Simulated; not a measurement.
# CuCrS2, PBEsol with spin-orbit coupling: a self-consistent calculation at fixed positions

Program: an electronic-structure code (development build), plane waves with its own PAW datasets. The cell matches entry 9012112 of the Crystallography Open Database, at 1.009 times its volume per atom.

## Input

Lengths are in Å, energies in eV and positions fractional. Keys for the starting density, mixing and convergence are left out.

```yaml
crystal:
  lattice:
    - [1.74151968, 1.00546585, 6.22362609]
    - [-1.74151968, 1.00546585, 6.22362609]
    - [0.0, -2.0109317, 6.22362609]
  atoms:
    - { symbol: Cu, position: [0.1475, 0.1475, 0.1475], spin: 1, spin_axis: [0.23784, 0.74121, 0.62773] }
    - { symbol: Cr, position: [0.0, 0.0, 0.0], spin: 3, spin_axis: [0.23784, 0.74121, 0.62773] }
    - { symbol: S, position: [0.2661, 0.2661, 0.2661] }
    - { symbol: S, position: [0.7417, 0.7417, 0.7417] }
kpoints:
  mp_grid: { grid: [6, 6, 6], shift: [0.5, 0.5, 0.5] }
magnetization:
  noncollinear: true
  spin_orbit: true
scf:
  occupations: { method: gaussian, width: 0.0166 }
hamiltonian:
  pseudopotentials: { kind: paw_fr }
  xc: pbesol
basis:
  ecutwfc: 420
```

## Result

- Free energy: -11710.2647 eV per cell, -2927.5662 eV per atom (its zero depends on the PAW datasets)
- Energy extrapolated to zero smearing: -11710.2647 eV per cell
- Valence electrons: 45
- k-points at the start of the run: 216
- Spin: spinor wavefunctions
- Total spin moment of the cell: about (0.7, 2.2, 1.9) μB

Electrons near each atom are the smooth valence density's integral over a sphere (radii in Å: Cu 1.40, Cr 1.40, S 1.32). The spheres may overlap, only waves up to 11 Å⁻¹ are summed, and the values aren't ionic charges. The spin moments are the program's own, under a smooth weight round each atom that overlaps its neighbours', so an atom can show some of a neighbour's spin and they needn't add up to the total.

| Atom | Electrons | Spin moment (x, y, z), μB |
|---|---|---|
| Cu 1 | 18.58 | 0.01, 0.03, 0.02 |
| Cr 2 | 13.47 | 0.61, 1.92, 1.62 |
| S 3 | 5.49 | 0.01, 0.03, 0.02 |
| S 4 | 5.51 | 0.01, 0.04, 0.04 |

Long-wave Fourier components of the smooth valence density, as its integral over the cell times exp(-iG·r), in electrons:

| h k l | d, Å | Re | Im |
|---|---|---|---|
| 1 1 1 | 6.224 | -1.78 | -6.38 |
| 2 2 2 | 3.112 | 15.8 | 10.5 |
| 0 1 0 | 2.978 | 17.6 | -11.6 |
| 1 0 0 | 2.978 | 17.6 | -11.6 |
| 0 0 1 | 2.978 | 17.6 | -11.6 |
| 0 1 1 | 2.870 | 0.35 | -13.4 |
| 1 0 1 | 2.870 | 0.35 | -13.4 |
| 1 1 0 | 2.870 | 0.35 | -13.4 |
| 1 2 1 | 2.533 | 0.44 | 6.81 |
| 2 1 1 | 2.533 | 0.44 | 6.81 |
| 1 1 2 | 2.533 | 0.44 | 6.81 |
| 1 2 2 | 2.346 | 5.61 | 12.9 |
| 2 1 2 | 2.346 | 5.61 | 12.9 |
| 2 2 1 | 2.346 | 5.61 | 12.9 |

This state isn't known to be the ground state.
